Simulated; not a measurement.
# O12B4Sc4, r2SCAN: a self-consistent calculation at fixed positions

Program: an electronic-structure code (development build), plane waves with its own PAW datasets. The cell is strained, with displaced atoms. It was generated, and needn't be a real material.

## Input

Lengths are in Å, energies in eV and positions fractional. Keys for the starting density, mixing and convergence are left out.

```yaml
crystal:
  lattice:
    - [4.889957, 2.822911, -5.298247]
    - [-2.443044, 4.254386, 0.012593]
    - [2.431431, 1.427004, 5.29398]
  atoms:
    - { symbol: O, position: [0.110765, 0.644507, 0.859253] }
    - { symbol: O, position: [0.611829, 0.147242, 0.366774] }
    - { symbol: O, position: [0.243186, 0.217407, 0.999614] }
    - { symbol: O, position: [0.751344, 0.707697, 0.491231] }
    - { symbol: O, position: [0.406494, 0.648878, 0.153649] }
    - { symbol: O, position: [0.888196, 0.161031, 0.650268] }
    - { symbol: O, position: [0.389401, 0.852062, 0.633625] }
    - { symbol: O, position: [0.897764, 0.355491, 0.151223] }
    - { symbol: O, position: [0.255393, 0.286433, 0.50411] }
    - { symbol: O, position: [0.749891, 0.785916, 0.010661] }
    - { symbol: O, position: [0.107786, 0.865514, 0.352311] }
    - { symbol: O, position: [0.604753, 0.364674, 0.853746] }
    - { symbol: B, position: [0.258395, 0.500091, 0.009289] }
    - { symbol: B, position: [0.752883, 0.990519, 0.51217] }
    - { symbol: B, position: [0.233633, 0.973601, 0.493179] }
    - { symbol: B, position: [0.747466, 0.504736, 0.992286] }
    - { symbol: Sc, position: [0.003343, 0.012132, 0.981987] }
    - { symbol: Sc, position: [0.491599, 0.495408, 0.493259] }
    - { symbol: Sc, position: [0.001791, 0.506322, 0.497723] }
    - { symbol: Sc, position: [0.495316, 0.007112, 0.997478] }
kpoints:
  mp_grid: { grid: [3, 4, 3], shift: [0.5, 0.5, 0.0] }
magnetization:
  spin_polarized: false
scf:
  occupations: { method: gaussian, width: 0.0609 }
  lower_state_search: "off"
hamiltonian:
  pseudopotentials: { kind: paw }
  xc: r2scan
basis:
  ecutwfc: 500
```

## Result

- Free energy: -16043.5657 eV per cell, -802.1783 eV per atom (its zero depends on the PAW datasets)
- Energy extrapolated to zero smearing: -16043.5657 eV per cell
- Valence electrons: 128
- k-points at the start of the run: 18
- Spin: not polarised

Electrons near each atom are the smooth valence density's integral over a sphere (radii in Å: O 0.95, B 1.15, Sc 1.40). The spheres may overlap, only waves up to 11 Å⁻¹ are summed, and the values aren't ionic charges.

| Atom | Electrons |
|---|---|
| O 1 | 5.85 |
| O 2 | 5.86 |
| O 3 | 5.91 |
| O 4 | 5.88 |
| O 5 | 5.87 |
| O 6 | 5.88 |
| O 7 | 5.88 |
| O 8 | 5.82 |
| O 9 | 5.80 |
| O 10 | 5.88 |
| O 11 | 6.04 |
| O 12 | 5.90 |
| B 13 | 4.71 |
| B 14 | 4.81 |
| B 15 | 5.34 |
| B 16 | 4.83 |
| Sc 17 | 9.59 |
| Sc 18 | 9.64 |
| Sc 19 | 9.52 |
| Sc 20 | 9.43 |

Long-wave Fourier components of the smooth valence density, as the integral over the cell of the density times exp(-iG·r), in electrons:

| h k l | d, Å | Re | Im |
|---|---|---|---|
| 1 0 0 | 7.474 | -0.04 | -0.80 |
| 0 0 1 | 5.790 | -0.87 | -0.19 |
| 1 0 -1 | 5.295 | 0.33 | -0.85 |
| 0 1 0 | 4.906 | -0.93 | -0.78 |
| 1 1 0 | 4.104 | 0.93 | -1.18 |
| 1 -1 0 | 4.098 | 0.36 | 0.05 |
| 1 0 1 | 4.089 | 0.96 | 0.98 |
| 0 1 1 | 3.756 | 13.6 | 0.03 |
| 2 0 0 | 3.737 | 11.8 | 0.24 |
| 0 1 -1 | 3.730 | 11.0 | -1.48 |
| 1 -1 -1 | 3.608 | 1.22 | 1.11 |
| 2 0 -1 | 3.597 | 0.80 | -1.36 |
| 1 1 -1 | 3.590 | -0.06 | -2.56 |
| 1 1 1 | 3.150 | -1.39 | -0.32 |

This state isn't known to be the ground state.
